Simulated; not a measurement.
# Sr4, r2SCAN: a self-consistent calculation at fixed positions

Program: an electronic-structure code (development build), plane waves with its own PAW datasets. The cell is a known structure type with other elements put in, at an estimated volume. It was generated, and needn't be a real material.

## Input

Lengths are in Å, energies in eV and positions fractional. Keys for the starting density, mixing and convergence are left out.

```yaml
crystal:
  lattice:
    - [1.835457, 3.179102, 0.0]
    - [-1.835457, 3.179102, 0.0]
    - [0.0, 0.0, 11.887674]
  atoms:
    - { symbol: Sr, position: [0.0, 0.0, 0.0] }
    - { symbol: Sr, position: [0.0, 0.0, 0.5] }
    - { symbol: Sr, position: [0.33333, 0.33334, 0.75] }
    - { symbol: Sr, position: [0.66666, 0.66667, 0.25] }
kpoints:
  mp_grid: { grid: [6, 6, 2], shift: [0.0, 0.0, 0.5] }
magnetization:
  spin_polarized: false
scf:
  occupations: { method: fermi_dirac }
  lower_state_search: "off"
hamiltonian:
  pseudopotentials: { kind: paw }
  xc: r2scan
basis:
  ecutwfc: 500
```

## Result

- Free energy: -14218.1169 eV per cell, -3554.5292 eV per atom (its zero depends on the PAW datasets)
- Energy extrapolated to zero smearing: -14218.0450 eV per cell
- Valence electrons: 40
- k-points at the start of the run: 7
- Spin: not polarised

Electrons near each atom are the smooth valence density's integral over a sphere (radii in Å: Sr 1.40). The spheres may overlap, only waves up to 11 Å⁻¹ are summed, and the values aren't ionic charges.

| Atom | Electrons |
|---|---|
| Sr 1 | 8.14 |
| Sr 2 | 8.14 |
| Sr 3 | 8.14 |
| Sr 4 | 8.14 |

Long-wave Fourier components of the smooth valence density, as its integral over the cell times exp(-iG·r), in electrons:

| h k l | d, Å | Re | Im |
|---|---|---|---|
| 1 1 0 | 3.179 | 4.75 | 0.00 |
| 0 1 0 | 3.179 | 4.75 | 0.00 |
| 1 0 0 | 3.179 | 4.75 | 0.00 |
| 0 1 1 | 3.071 | 7.98 | 0.00 |
| 0 1 -1 | 3.071 | -7.98 | 0.00 |
| 1 0 1 | 3.071 | 7.98 | 0.00 |
| 1 0 -1 | 3.071 | -7.98 | 0.00 |
| 1 1 1 | 3.071 | -7.98 | 0.00 |
| 1 1 -1 | 3.071 | 7.98 | 0.00 |
| 0 0 4 | 2.972 | 17.9 | 0.00 |
| 0 1 2 | 2.803 | 12.7 | 0.00 |
| 0 1 -2 | 2.803 | 12.7 | 0.00 |
| 1 0 2 | 2.803 | 12.7 | 0.00 |
| 1 0 -2 | 2.803 | 12.7 | 0.00 |

This state isn't known to be the ground state.
